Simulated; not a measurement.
# Li2Si2O7, PBE: a self-consistent calculation at fixed positions

Program: an electronic-structure code (development build), plane waves with its own PAW datasets. The cell is a known structure type with other elements put in, at an estimated volume. It was generated, and needn't be a real material.

## Input

Lengths are in Å, energies in eV and positions fractional. Keys for the starting density, mixing and convergence are left out.

```yaml
crystal:
  lattice:
    - [3.152468, 4.118907, 0.0]
    - [3.152468, -4.118907, 0.0]
    - [0.912575, 0.0, -4.297016]
  atoms:
    - { symbol: Li, position: [0.30718, 0.69282, 0.0] }
    - { symbol: Li, position: [0.69282, 0.30718, 0.0] }
    - { symbol: Si, position: [0.2196, 0.2196, 0.5879] }
    - { symbol: Si, position: [0.7804, 0.7804, 0.4121] }
    - { symbol: O, position: [0.0, 0.0, 0.5] }
    - { symbol: O, position: [0.3832, 0.3832, 0.2844] }
    - { symbol: O, position: [0.6168, 0.6168, 0.7156] }
    - { symbol: O, position: [0.3877, 0.0857, 0.78] }
    - { symbol: O, position: [0.9143, 0.6123, 0.22] }
    - { symbol: O, position: [0.6123, 0.9143, 0.22] }
    - { symbol: O, position: [0.0857, 0.3877, 0.78] }
kpoints:
  mp_grid: { grid: [4, 4, 4], shift: [0.0, 0.0, 0.5] }
magnetization:
  spin_polarized: false
scf:
  occupations: { method: gaussian, width: 0.2427 }
  lower_state_search: "off"
hamiltonian:
  pseudopotentials: { kind: paw }
  xc: pbe
basis:
  ecutwfc: 420
```

## Result

- Free energy: -5650.3293 eV per cell, -513.6663 eV per atom (its zero depends on the PAW datasets)
- Energy extrapolated to zero smearing: -5650.1530 eV per cell
- Valence electrons: 56
- k-points at the start of the run: 20
- Spin: not polarised

Electrons near each atom are the smooth valence density's integral over a sphere (radii in Å: Li 1.40, Si 1.40, O 0.95). The spheres may overlap, only waves up to 11 Å⁻¹ are summed, and the values aren't ionic charges.

| Atom | Electrons |
|---|---|
| Li 1 | 3.37 |
| Li 2 | 3.37 |
| Si 3 | 9.54 |
| Si 4 | 9.54 |
| O 5 | 6.09 |
| O 6 | 5.75 |
| O 7 | 5.75 |
| O 8 | 5.74 |
| O 9 | 5.74 |
| O 10 | 5.74 |
| O 11 | 5.74 |

Long-wave Fourier components of the smooth valence density, as its integral over the cell times exp(-iG·r), in electrons:

| h k l | d, Å | Re | Im |
|---|---|---|---|
| 0 1 0 | 4.937 | -2.39 | 0.00 |
| 1 0 0 | 4.937 | -2.39 | 0.00 |
| 0 0 1 | 4.297 | -2.38 | 0.00 |
| 1 -1 0 | 4.119 | 9.24 | 0.00 |
| 0 1 1 | 3.546 | 1.17 | 0.00 |
| 1 0 1 | 3.546 | 1.17 | 0.00 |
| 1 1 0 | 3.084 | -10.6 | 0.00 |
| 0 1 -1 | 3.003 | -10.0 | 0.00 |
| 1 0 -1 | 3.003 | -10.0 | 0.00 |
| 1 -1 1 | 2.974 | -12.0 | 0.00 |
| 1 -1 -1 | 2.974 | -12.0 | 0.00 |
| 1 1 1 | 2.796 | 8.65 | 0.00 |
| 1 -2 0 | 2.509 | 0.14 | 0.00 |
| 2 -1 0 | 2.509 | 0.14 | 0.00 |

This state isn't known to be the ground state.
